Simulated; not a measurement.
# PtAgAs2Se4, PBE: a self-consistent calculation at fixed positions

Program: an electronic-structure code (development build), plane waves with its own PAW datasets. The cell is a crystal's, with a point defect. It was generated, and needn't be a real material.

## Input

Lengths are in Å, energies in eV and positions fractional. Keys for the starting density, mixing and convergence are left out.

```yaml
crystal:
  lattice:
    - [5.805719, 3.354922, -0.143514]
    - [-1.971632, 3.417954, -0.074343]
    - [-2.013437, 0.966251, 7.038675]
  atoms:
    - { symbol: Pt, position: [0.28436, 0.172192, 0.487761] }
    - { symbol: Ag, position: [0.764691, 0.798133, 0.490267] }
    - { symbol: As, position: [0.986897, 0.903505, 0.067086] }
    - { symbol: As, position: [0.50939, 0.500087, 0.95372] }
    - { symbol: Se, position: [0.105162, 0.655078, 0.784277] }
    - { symbol: Se, position: [0.651946, 0.151162, 0.795288] }
    - { symbol: Se, position: [0.356476, 0.967206, 0.18796] }
    - { symbol: Se, position: [0.87492, 0.332024, 0.228781] }
kpoints:
  mp_grid: { grid: [3, 5, 3], shift: [0.5, 0.5, 0.5] }
magnetization:
  spin_polarized: false
scf:
  occupations: { method: fermi_dirac }
  lower_state_search: "off"
hamiltonian:
  pseudopotentials: { kind: paw }
  xc: pbe
basis:
  ecutwfc: 420
```

## Result

- Free energy: -51699.7525 eV per cell, -6462.4691 eV per atom (its zero depends on the PAW datasets)
- Energy extrapolated to zero smearing: -51699.6838 eV per cell
- Valence electrons: 131
- k-points at the start of the run: 23
- Spin: not polarised

Electrons near each atom are the smooth valence density's integral over a sphere (radii in Å: Pt 1.40, Ag 1.40, As 1.40, Se 1.40). The spheres may overlap, only waves up to 11 Å⁻¹ are summed, and the values aren't ionic charges.

| Atom | Electrons |
|---|---|
| Pt 1 | 16.58 |
| Ag 2 | 17.87 |
| As 3 | 13.95 |
| As 4 | 13.86 |
| Se 5 | 14.79 |
| Se 6 | 15.00 |
| Se 7 | 14.92 |
| Se 8 | 15.02 |

Long-wave Fourier components of the smooth valence density, as its integral over the cell times exp(-iG·r), in electrons:

| h k l | d, Å | Re | Im |
|---|---|---|---|
| 0 0 1 | 7.044 | 6.68 | -3.64 |
| 1 0 0 | 6.576 | 2.48 | 5.12 |
| 1 0 -1 | 5.361 | 2.05 | 6.10 |
| 1 0 1 | 4.395 | -3.38 | -8.40 |
| 0 1 0 | 3.835 | 14.7 | 0.82 |
| 0 1 1 | 3.762 | -14.4 | -10.4 |
| 0 0 2 | 3.522 | 1.79 | 1.39 |
| 1 0 -2 | 3.395 | -2.76 | 11.0 |
| 1 1 0 | 3.384 | -2.69 | 9.09 |
| 1 -1 -1 | 3.351 | -11.4 | 1.21 |
| 2 0 0 | 3.288 | -6.61 | 8.56 |
| 1 -1 0 | 3.246 | -0.56 | -18.3 |
| 2 0 -1 | 3.233 | -2.73 | -8.53 |
| 1 1 1 | 3.186 | 1.67 | 10.7 |

This state isn't known to be the ground state.
